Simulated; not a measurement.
# S4GaInCd, PBE: a self-consistent calculation at fixed positions

Program: an electronic-structure code (development build), plane waves with its own PAW datasets. The cell matches entry 1538374 of the Crystallography Open Database, at 0.977 times its volume per atom.

## Input

Lengths are in Å, energies in eV and positions fractional. Keys for the starting density, mixing and convergence are left out.

```yaml
crystal:
  lattice:
    - [3.88423, 0.0, 0.0]
    - [-1.942115, 3.363842, 0.0]
    - [0.0, 0.0, 12.624986]
  atoms:
    - { symbol: S, position: [0.0, 0.0, 0.342] }
    - { symbol: S, position: [0.3333, 0.6667, 0.102] }
    - { symbol: Ga, position: [0.3333, 0.6667, 0.286] }
    - { symbol: In, position: [0.3333, 0.6667, 0.804] }
    - { symbol: Cd, position: [0.0, 0.0, 0.537] }
    - { symbol: S, position: [0.6667, 0.3333, 0.923] }
    - { symbol: S, position: [0.3333, 0.6667, 0.611] }
kpoints:
  mp_grid: { grid: [5, 5, 2], shift: [0.0, 0.0, 0.5] }
magnetization:
  spin_polarized: false
scf:
  occupations: { method: fermi_dirac }
  lower_state_search: "off"
hamiltonian:
  pseudopotentials: { kind: paw }
  xc: pbe
basis:
  ecutwfc: 420
```

## Result

- Free energy: -21244.6915 eV per cell, -3034.9559 eV per atom (its zero depends on the PAW datasets)
- Energy extrapolated to zero smearing: -21244.6290 eV per cell
- Valence electrons: 70
- k-points at the start of the run: 15
- Spin: not polarised

Electrons near each atom are the smooth valence density's integral over a sphere (radii in Å: S 1.32, Ga 1.40, In 1.40, Cd 1.40). The spheres may overlap, only waves up to 11 Å⁻¹ are summed, and the values aren't ionic charges.

| Atom | Electrons |
|---|---|
| S 1 | 5.45 |
| S 2 | 5.04 |
| Ga 3 | 12.16 |
| In 4 | 11.39 |
| Cd 5 | 18.97 |
| S 6 | 5.07 |
| S 7 | 5.54 |

Long-wave Fourier components of the smooth valence density, as the integral over the cell of the density times exp(-iG·r), in electrons:

| h k l | d, Å | Re | Im |
|---|---|---|---|
| 0 0 1 | 12.625 | -15.3 | 2.02 |
| 0 0 2 | 6.312 | 0.07 | 2.81 |
| 0 0 3 | 4.208 | -9.05 | 16.4 |
| 0 1 0 | 3.364 | 4.02 | 18.1 |
| 1 0 0 | 3.364 | 4.02 | -18.1 |
| 1 -1 0 | 3.364 | 4.00 | 18.1 |
| 0 1 1 | 3.250 | -14.5 | -1.01 |
| 0 1 -1 | 3.250 | -19.4 | -2.50 |
| 1 0 1 | 3.250 | -19.4 | 2.50 |
| 1 0 -1 | 3.250 | -14.5 | 1.01 |
| 1 -1 1 | 3.250 | -14.5 | -1.01 |
| 1 -1 -1 | 3.250 | -19.4 | -2.50 |
| 0 0 4 | 3.156 | 7.34 | -28.1 |
| 0 1 2 | 2.969 | 15.3 | -18.7 |

This state isn't known to be the ground state.
